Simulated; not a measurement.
# Mg4Sn4Sr4, PBE: a self-consistent calculation at fixed positions

Program: an electronic-structure code (development build), plane waves with its own PAW datasets. The cell is disordered. It was generated, and needn't be a real material.

## Input

Lengths are in Å, energies in eV and positions fractional. Keys for the starting density, mixing and convergence are left out.

```yaml
crystal:
  lattice:
    - [8.027101, 1.252814, 0.729382]
    - [0.924978, 7.53998, 1.411491]
    - [0.696945, 1.355451, 6.530092]
  atoms:
    - { symbol: Mg, position: [0.234619, 0.720628, 0.48586] }
    - { symbol: Mg, position: [0.592598, 0.7266, 0.3364] }
    - { symbol: Mg, position: [0.008907, 0.013242, 0.644418] }
    - { symbol: Mg, position: [0.657317, 0.842393, 0.867558] }
    - { symbol: Sn, position: [0.107981, 0.539031, 0.284456] }
    - { symbol: Sn, position: [0.318994, 0.059229, 0.736393] }
    - { symbol: Sn, position: [0.003156, 0.600011, 0.883844] }
    - { symbol: Sn, position: [0.866193, 0.796828, 0.478856] }
    - { symbol: Sr, position: [0.432419, 0.555921, 0.90064] }
    - { symbol: Sr, position: [0.243756, 0.152036, 0.17816] }
    - { symbol: Sr, position: [0.761658, 0.130831, 0.033556] }
    - { symbol: Sr, position: [0.635323, 0.268407, 0.501494] }
kpoints:
  mp_grid: { grid: [3, 3, 3], shift: [0.0, 0.0, 0.0] }
magnetization:
  spin_polarized: false
scf:
  occupations: { method: fermi_dirac }
  lower_state_search: "off"
hamiltonian:
  pseudopotentials: { kind: paw }
  xc: pbe
basis:
  ecutwfc: 420
```

## Result

- Free energy: -45967.2239 eV per cell, -3830.6020 eV per atom (its zero depends on the PAW datasets)
- Energy extrapolated to zero smearing: -45967.0823 eV per cell
- Valence electrons: 136
- k-points at the start of the run: 14
- Spin: not polarised

Electrons near each atom are the smooth valence density's integral over a sphere (radii in Å: Mg 1.40, Sn 1.40, Sr 1.40). The spheres may overlap, only waves up to 11 Å⁻¹ are summed, and the values aren't ionic charges.

| Atom | Electrons |
|---|---|
| Mg 1 | 9.04 |
| Mg 2 | 8.92 |
| Mg 3 | 9.01 |
| Mg 4 | 9.02 |
| Sn 5 | 12.28 |
| Sn 6 | 12.23 |
| Sn 7 | 12.32 |
| Sn 8 | 12.38 |
| Sr 9 | 8.09 |
| Sr 10 | 8.09 |
| Sr 11 | 8.08 |
| Sr 12 | 8.09 |

Long-wave Fourier components of the smooth valence density, as the integral over the cell of the density times exp(-iG·r), in electrons:

| h k l | d, Å | Re | Im |
|---|---|---|---|
| 1 0 0 | 7.760 | 10.5 | -4.42 |
| 0 1 0 | 6.947 | 5.96 | 24.5 |
| 0 0 1 | 6.133 | -9.98 | 7.94 |
| 1 1 0 | 5.859 | -12.9 | 16.9 |
| 0 1 1 | 5.680 | -7.68 | 5.47 |
| 1 1 1 | 5.410 | -8.77 | -0.31 |
| 1 0 1 | 5.133 | -6.37 | -0.63 |
| 1 -1 0 | 4.687 | 0.65 | -1.20 |
| 1 0 -1 | 4.544 | -5.53 | 2.70 |
| 1 -1 -1 | 4.048 | -17.6 | 6.75 |
| 0 1 -1 | 3.965 | -5.82 | -27.2 |
| 2 0 0 | 3.880 | -4.12 | -10.4 |
| 2 1 1 | 3.765 | 4.55 | 1.44 |
| 2 1 0 | 3.759 | -16.2 | 23.2 |

This state isn't known to be the ground state.
